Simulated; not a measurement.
# NaBeH3, B3LYP: a self-consistent calculation at fixed positions

Program: an electronic-structure code (development build), plane waves with its own PAW datasets. The cell is strained, with displaced atoms. It was generated, and needn't be a real material.

## Input

Lengths are in Å, energies in eV and positions fractional. Keys for the starting density, mixing and convergence are left out.

```yaml
crystal:
  lattice:
    - [3.306605, -0.064749, -0.050204]
    - [-0.064749, 3.32576, -0.050506]
    - [-0.050204, -0.050506, 3.27504]
  atoms:
    - { symbol: Na, position: [0.486277, 0.545883, 0.487725] }
    - { symbol: Be, position: [0.019608, 0.992655, 0.960651] }
    - { symbol: H, position: [0.046866, 0.982433, 0.56263] }
    - { symbol: H, position: [0.455896, 0.023012, 0.982609] }
    - { symbol: H, position: [0.01167, 0.436605, 0.969813] }
kpoints:
  mp_grid: { grid: [4, 4, 4], shift: [0, 0, 0] }
magnetization:
  spin_polarized: false
scf:
  occupations: { method: fermi_dirac }
hamiltonian:
  pseudopotentials: { kind: paw }
  xc: b3lyp
basis:
  ecutwfc: 420
```

## Result

The hybrid ran on the mesh above. Its free energy and density were then corrected to a 5×5×6 mesh, by adding the change that a BLYP run showed between the two meshes.

- Free energy: -1631.2836 eV per cell, -326.2567 eV per atom (its zero depends on the PAW datasets)
- Valence electrons: 14
- k-points at the start of the run: 36
- Spin: not polarised

Electrons near each atom are the smooth valence density's integral over a sphere (radii in Å: Na 1.40, Be 1.31, H 0.66). The spheres may overlap, only waves up to 11 Å⁻¹ are summed, and the values aren't ionic charges.

| Atom | Electrons |
|---|---|
| Na 1 | 8.45 |
| Be 2 | 2.46 |
| H 3 | 0.79 |
| H 4 | 0.75 |
| H 5 | 0.74 |

Long-wave Fourier components of the smooth valence density, as its integral over the cell times exp(-iG·r), in electrons:

| h k l | d, Å | Re | Im |
|---|---|---|---|
| 0 1 0 | 3.323 | -5.07 | 1.65 |
| 1 0 0 | 3.304 | -5.39 | -1.26 |
| 0 0 1 | 3.273 | -5.39 | 0.25 |
| 1 -1 0 | 2.391 | 5.20 | 1.92 |
| 0 1 -1 | 2.369 | 5.20 | -2.91 |
| 1 0 -1 | 2.362 | 5.45 | -0.51 |
| 1 1 0 | 2.297 | 5.34 | -1.68 |
| 0 1 1 | 2.296 | 5.34 | -1.33 |
| 1 0 1 | 2.289 | 5.45 | 1.23 |
| 1 -1 -1 | 1.931 | -6.34 | -1.46 |
| 1 -1 1 | 1.930 | -5.89 | -1.95 |
| 1 1 -1 | 1.920 | -6.40 | 1.04 |
| 1 1 1 | 1.843 | -6.19 | 0.52 |
| 0 2 0 | 1.661 | 4.77 | -2.19 |

This state isn't known to be the ground state.
